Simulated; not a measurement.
# Ge2SmFe2, PBE: a self-consistent calculation at fixed positions

Program: an electronic-structure code (development build), plane waves with its own PAW datasets. The cell is a known structure type with other elements put in, then strained and with its atoms displaced. It was generated, and needn't be a real material.

## Input

Lengths are in Å, energies in eV and positions fractional. Keys for the starting density, mixing and convergence are left out.

```yaml
crystal:
  lattice:
    - [0.006146, 3.940027, 0.021848]
    - [3.912023, 0.006146, -0.035637]
    - [2.00632, 1.944128, -5.249545]
  atoms:
    - { symbol: Ge, position: [0.377835, 0.368375, 0.2685] }
    - { symbol: Ge, position: [0.623812, 0.596705, 0.778872] }
    - { symbol: Sm, position: [0.019699, 0.01146, 0.986678] }
    - { symbol: Fe, position: [0.745066, 0.254318, 0.522637] }
    - { symbol: Fe, position: [0.251496, 0.757187, 0.482255] }
kpoints:
  mp_grid: { grid: [5, 5, 4], shift: [0.5, 0.0, 0.5] }
magnetization:
  spin_polarized: false
scf:
  occupations: { method: fermi_dirac }
  lower_state_search: "off"
hamiltonian:
  pseudopotentials: { kind: paw }
  xc: pbe
basis:
  ecutwfc: 420
```

## Result

- Free energy: -25792.7452 eV per cell, -5158.5490 eV per atom (its zero depends on the PAW datasets)
- Energy extrapolated to zero smearing: -25792.3078 eV per cell
- Valence electrons: 76
- k-points at the start of the run: 50
- Spin: not polarised

Electrons near each atom are the smooth valence density's integral over a sphere (radii in Å: Ge 1.40, Sm 1.40, Fe 1.40). The spheres may overlap, only waves up to 11 Å⁻¹ are summed, and the values aren't ionic charges.

| Atom | Electrons |
|---|---|
| Ge 1 | 13.53 |
| Ge 2 | 13.39 |
| Sm 3 | 13.77 |
| Fe 4 | 15.92 |
| Fe 5 | 15.97 |

Long-wave Fourier components of the smooth valence density, as its integral over the cell times exp(-iG·r), in electrons:

| h k l | d, Å | Re | Im |
|---|---|---|---|
| 0 0 1 | 5.242 | -14.8 | 1.38 |
| 1 0 0 | 3.702 | -5.67 | -1.21 |
| 0 1 1 | 3.687 | -1.28 | 0.53 |
| 1 0 1 | 3.675 | -7.73 | 1.97 |
| 0 1 0 | 3.643 | -5.56 | -2.52 |
| 1 1 1 | 2.780 | 4.62 | -0.82 |
| 1 -1 0 | 2.771 | 4.43 | -3.57 |
| 0 1 2 | 2.630 | 14.8 | -1.31 |
| 1 0 -1 | 2.629 | 22.4 | 0.27 |
| 0 0 2 | 2.621 | 10.5 | 5.90 |
| 1 0 2 | 2.600 | 23.6 | -3.32 |
| 0 1 -1 | 2.583 | 15.2 | 1.79 |
| 1 -1 -1 | 2.471 | 26.3 | 0.31 |
| 1 1 2 | 2.461 | 26.1 | -1.24 |

This state isn't known to be the ground state.
